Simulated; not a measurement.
# Lu2O6B, r2SCAN: a self-consistent calculation at fixed positions

Program: an electronic-structure code (development build), plane waves with its own PAW datasets. The cell is a crystal's, with a point defect. It was generated, and needn't be a real material.

## Input

Lengths are in Å, energies in eV and positions fractional. Keys for the starting density, mixing and convergence are left out.

```yaml
crystal:
  lattice:
    - [2.426648, 4.204541, 0.001238]
    - [-2.429173, 4.205999, 0.001569]
    - [-2.428695, 1.404265, 5.337967]
  atoms:
    - { symbol: Lu, position: [0.003488, 0.000193, 0.99852] }
    - { symbol: Lu, position: [0.513825, 0.991951, 0.499682] }
    - { symbol: O, position: [0.971301, 0.781713, 0.749786] }
    - { symbol: O, position: [0.248397, 0.220434, 0.756704] }
    - { symbol: O, position: [0.527851, 0.499006, 0.745251] }
    - { symbol: O, position: [0.031596, 0.222272, 0.248385] }
    - { symbol: O, position: [0.753106, 0.770095, 0.2548] }
    - { symbol: O, position: [0.470049, 0.508171, 0.249957] }
    - { symbol: B, position: [0.750474, 0.499743, 0.244904] }
kpoints:
  mp_grid: { grid: [5, 5, 4], shift: [0.0, 0.5, 0.5] }
magnetization:
  spin_polarized: false
scf:
  occupations: { method: fermi_dirac }
  lower_state_search: "off"
hamiltonian:
  pseudopotentials: { kind: paw }
  xc: r2scan
basis:
  ecutwfc: 500
```

## Result

- Free energy: -33060.8481 eV per cell, -3673.4276 eV per atom (its zero depends on the PAW datasets)
- Energy extrapolated to zero smearing: -33060.7305 eV per cell
- Valence electrons: 89
- k-points at the start of the run: 50
- Spin: not polarised

Electrons near each atom are the smooth valence density's integral over a sphere (radii in Å: Lu 1.40, O 0.95, B 1.15). The spheres may overlap, only waves up to 11 Å⁻¹ are summed, and the values aren't ionic charges.

| Atom | Electrons |
|---|---|
| Lu 1 | 23.07 |
| Lu 2 | 23.02 |
| O 3 | 5.48 |
| O 4 | 5.45 |
| O 5 | 5.46 |
| O 6 | 5.96 |
| O 7 | 5.97 |
| O 8 | 5.97 |
| B 9 | 5.76 |

Long-wave Fourier components of the smooth valence density, as its integral over the cell times exp(-iG·r), in electrons:

| h k l | d, Å | Re | Im |
|---|---|---|---|
| 0 0 1 | 5.337 | 0.02 | -2.14 |
| 0 1 1 | 4.069 | 0.50 | 0.83 |
| 1 1 0 | 4.067 | 0.02 | -1.88 |
| 1 0 0 | 4.067 | 0.23 | 2.83 |
| 1 1 1 | 3.724 | 29.6 | -0.82 |
| 0 1 0 | 3.723 | 30.0 | 1.20 |
| 1 0 -1 | 3.722 | 30.4 | -2.61 |
| 0 1 2 | 2.900 | 40.5 | 1.38 |
| 1 0 1 | 2.899 | 40.3 | -1.99 |
| 1 1 -1 | 2.898 | 40.5 | -1.52 |
| 0 0 2 | 2.669 | 6.45 | 0.55 |
| 1 1 2 | 2.549 | -0.14 | 1.07 |
| 0 1 -1 | 2.547 | -0.13 | -2.71 |
| 1 0 -2 | 2.547 | -0.23 | -0.38 |

This state isn't known to be the ground state.
